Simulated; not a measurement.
# BNi3, PBE: a self-consistent calculation at fixed positions

Program: an electronic-structure code (development build), plane waves with its own PAW datasets. The cell is a known structure type with other elements put in, then strained and with its atoms displaced. It was generated, and needn't be a real material.

## Input

Lengths are in Å, energies in eV and positions fractional. Keys for the starting density, mixing and convergence are left out.

```yaml
crystal:
  lattice:
    - [3.506343, 0.037089, -0.092416]
    - [0.037089, 3.438435, -0.031175]
    - [-0.092416, -0.031175, 3.460531]
  atoms:
    - { symbol: B, position: [0.996844, 0.988292, 0.996103] }
    - { symbol: Ni, position: [0.987671, 0.476286, 0.499821] }
    - { symbol: Ni, position: [0.488939, 0.983527, 0.483078] }
    - { symbol: Ni, position: [0.486628, 0.51544, 0.985442] }
kpoints:
  mp_grid: { grid: [5, 5, 5], shift: [0.5, 0.5, 0.5] }
magnetization:
  spin_polarized: false
scf:
  occupations: { method: fermi_dirac }
  lower_state_search: "off"
hamiltonian:
  pseudopotentials: { kind: paw }
  xc: pbe
basis:
  ecutwfc: 420
```

## Result

- Free energy: -17674.3828 eV per cell, -4418.5957 eV per atom (its zero depends on the PAW datasets)
- Energy extrapolated to zero smearing: -17674.3077 eV per cell
- Valence electrons: 57
- k-points at the start of the run: 63
- Spin: not polarised

Electrons near each atom are the smooth valence density's integral over a sphere (radii in Å: B 1.15, Ni 1.38). The spheres may overlap, only waves up to 11 Å⁻¹ are summed, and the values aren't ionic charges.

| Atom | Electrons |
|---|---|
| B 1 | 2.39 |
| Ni 2 | 17.95 |
| Ni 3 | 17.97 |
| Ni 4 | 17.97 |

Long-wave Fourier components of the smooth valence density, as the integral over the cell of the density times exp(-iG·r), in electrons:

| h k l | d, Å | Re | Im |
|---|---|---|---|
| 1 0 0 | 3.502 | -12.9 | -1.08 |
| 0 0 1 | 3.457 | -12.9 | -0.19 |
| 0 1 0 | 3.438 | -12.7 | 0.87 |
| 1 0 -1 | 2.528 | -11.4 | -1.32 |
| 1 1 0 | 2.479 | -10.9 | -4.95 |
| 0 1 -1 | 2.459 | -11.2 | 4.17 |
| 1 -1 0 | 2.428 | -11.4 | 3.41 |
| 0 1 1 | 2.417 | -11.1 | -0.56 |
| 1 0 1 | 2.398 | -11.1 | -0.90 |
| 1 1 -1 | 2.064 | 32.2 | 2.02 |
| 1 -1 -1 | 2.010 | 31.7 | -1.32 |
| 1 1 1 | 1.969 | 30.5 | 6.01 |
| 1 -1 1 | 1.964 | 30.7 | 2.77 |
| 2 0 0 | 1.751 | 27.6 | 4.26 |

This state isn't known to be the ground state. Spin polarisation was switched off, and a magnetic state may lie much lower.
